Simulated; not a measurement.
# Cd2Pd2S4Cs2, a composed functional +U: a self-consistent calculation at fixed positions

Program: an electronic-structure code (development build), plane waves with its own PAW datasets. The cell is a known structure type with other elements put in, then strained and with its atoms displaced. It was generated, and needn't be a real material.

## Input

Lengths are in Å, energies in eV and positions fractional. Keys for the starting density, mixing and convergence are left out.

```yaml
crystal:
  lattice:
    - [6.622848, 0.00084, 0.003868]
    - [3.310528, -7.078132, 0.005537]
    - [-0.003547, 0.003095, -6.083485]
  atoms:
    - { symbol: Cd, position: [0.754089, 0.999869, 0.493486] }
    - { symbol: Cd, position: [0.241266, 0.002782, 0.491665] }
    - { symbol: Pd, position: [0.490619, 0.992499, 0.002306] }
    - { symbol: Pd, position: [0.996507, 0.993666, 0.984587] }
    - { symbol: S, position: [0.611136, 0.790205, 0.704243] }
    - { symbol: S, position: [0.898232, 0.21511, 0.714304] }
    - { symbol: S, position: [0.394768, 0.211444, 0.292355] }
    - { symbol: S, position: [0.111932, 0.77847, 0.296048] }
    - { symbol: Cs, position: [0.249845, 0.501116, 0.773016] }
    - { symbol: Cs, position: [0.752659, 0.497777, 0.226564] }
kpoints:
  mp_grid: { grid: [3, 3, 3], shift: [0.5, 0.0, 0.0] }
magnetization:
  spin_polarized: false
scf:
  occupations: { method: cold, width: 0.0301 }
  lower_state_search: "off"
hamiltonian:
  pseudopotentials: { kind: paw }
  xc:
    exchange: { pbe: { weight: 1.0, kappa: 0.685, mu: 0.2184 } }
    correlation: pbesol
  hubbard:
    projectors: all-electron-ortho-atomic
    sites: [{ species: Pd, l: d, u: 3.56, j: 0.53 }]
basis:
  ecutwfc: 420
```

## Result

- Free energy: -45448.8239 eV per cell, -4544.8824 eV per atom (its zero depends on the PAW datasets)
- Energy extrapolated to zero smearing: -45448.8241 eV per cell
- Valence electrons: 118
- k-points at the start of the run: 14
- Spin: not polarised

Electrons near each atom are the smooth valence density's integral over a sphere (radii in Å: Cd 1.40, Pd 1.40, S 1.32, Cs 1.40). The spheres may overlap, only waves up to 11 Å⁻¹ are summed, and the values aren't ionic charges.

| Atom | Electrons |
|---|---|
| Cd 1 | 18.75 |
| Cd 2 | 18.75 |
| Pd 3 | 17.25 |
| Pd 4 | 17.24 |
| S 5 | 5.32 |
| S 6 | 5.35 |
| S 7 | 5.32 |
| S 8 | 5.29 |
| Cs 9 | 6.67 |
| Cs 10 | 6.67 |

Eigenvalues of the Hubbard occupation matrices (for one spin):

- Pd 3 4d: 0.78 0.96 0.98 0.99 0.99
- Pd 4 4d: 0.78 0.97 0.98 0.99 0.99

Long-wave Fourier components of the smooth valence density, as its integral over the cell times exp(-iG·r), in electrons:

| h k l | d, Å | Re | Im |
|---|---|---|---|
| 0 1 0 | 7.079 | 60.2 | 1.12 |
| 0 0 1 | 6.083 | -6.92 | -0.28 |
| 1 0 0 | 6.000 | 1.62 | -0.69 |
| 1 1 0 | 5.998 | 0.84 | -0.59 |
| 0 1 -1 | 4.616 | -5.98 | 1.31 |
| 0 1 1 | 4.611 | -6.04 | 1.08 |
| 1 1 -1 | 4.274 | -0.42 | -2.29 |
| 1 0 -1 | 4.273 | -1.04 | -2.19 |
| 1 0 1 | 4.270 | -1.38 | 1.36 |
| 1 1 1 | 4.268 | -1.20 | 0.68 |
| 1 -1 0 | 3.844 | 1.09 | -0.25 |
| 1 2 0 | 3.843 | -0.04 | -0.81 |
| 0 2 0 | 3.539 | 51.3 | 1.64 |
| 2 1 0 | 3.311 | 15.8 | 1.91 |

This state isn't known to be the ground state.
